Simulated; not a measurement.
# Cu6Rb2Sn, LDA: a self-consistent calculation at fixed positions

Program: an electronic-structure code (development build), plane waves with its own PAW datasets. The cell is a crystal's, with a point defect. It was generated, and needn't be a real material.

## Input

Lengths are in Å, energies in eV and positions fractional. Keys for the starting density, mixing and convergence are left out.

```yaml
crystal:
  lattice:
    - [-0.086375, 4.521054, 4.443557]
    - [4.529904, 0.016256, 4.340926]
    - [4.608296, 4.496816, -0.062136]
  atoms:
    - { symbol: Cu, position: [0.967745, 0.052402, 0.950464] }
    - { symbol: Rb, position: [0.257757, 0.239978, 0.25394] }
    - { symbol: Rb, position: [0.78542, 0.787437, 0.743338] }
    - { symbol: Cu, position: [0.766697, 0.237314, 0.225492] }
    - { symbol: Cu, position: [0.278028, 0.727829, 0.268055] }
    - { symbol: Cu, position: [0.250252, 0.736888, 0.717591] }
    - { symbol: Cu, position: [0.649443, 0.273346, 0.804416] }
    - { symbol: Cu, position: [0.263642, 0.267964, 0.736697] }
    - { symbol: Sn, position: [0.7707, 0.692234, 0.267606] }
kpoints:
  mp_grid: { grid: [4, 4, 4], shift: [0.0, 0.5, 0.5] }
magnetization:
  spin_polarized: false
scf:
  occupations: { method: fermi_dirac }
  lower_state_search: "off"
hamiltonian:
  pseudopotentials: { kind: paw }
  xc: lda
basis:
  ecutwfc: 420
```

## Result

- Free energy: -51548.3759 eV per cell, -5727.5973 eV per atom (its zero depends on the PAW datasets)
- Energy extrapolated to zero smearing: -51548.3240 eV per cell
- Valence electrons: 146
- k-points at the start of the run: 32
- Spin: not polarised

Electrons near each atom are the smooth valence density's integral over a sphere (radii in Å: Cu 1.40, Rb 1.40, Sn 1.40). The spheres may overlap, only waves up to 11 Å⁻¹ are summed, and the values aren't ionic charges.

| Atom | Electrons |
|---|---|
| Cu 1 | 18.99 |
| Rb 2 | 7.63 |
| Rb 3 | 7.58 |
| Cu 4 | 18.42 |
| Cu 5 | 18.15 |
| Cu 6 | 18.27 |
| Cu 7 | 18.48 |
| Cu 8 | 18.28 |
| Sn 9 | 12.23 |

Long-wave Fourier components of the smooth valence density, as its integral over the cell times exp(-iG·r), in electrons:

| h k l | d, Å | Re | Im |
|---|---|---|---|
| 1 0 0 | 5.290 | 6.67 | -5.74 |
| 0 0 1 | 5.251 | 16.3 | 10.2 |
| 1 1 1 | 5.157 | 3.30 | -2.67 |
| 0 1 0 | 5.131 | 7.34 | -12.3 |
| 0 1 1 | 4.610 | 31.0 | -13.3 |
| 1 0 1 | 4.501 | 30.6 | 11.4 |
| 1 1 0 | 4.421 | 43.1 | 9.35 |
| 1 0 -1 | 3.251 | -5.39 | 18.3 |
| 1 -1 0 | 3.223 | -10.2 | 1.64 |
| 1 1 2 | 3.218 | -11.4 | 0.63 |
| 2 1 1 | 3.168 | 3.14 | 4.69 |
| 0 1 -1 | 3.140 | -0.92 | -20.2 |
| 1 2 1 | 3.134 | 2.01 | -13.7 |
| 1 -1 -1 | 2.795 | -0.24 | -11.4 |

This state isn't known to be the ground state.
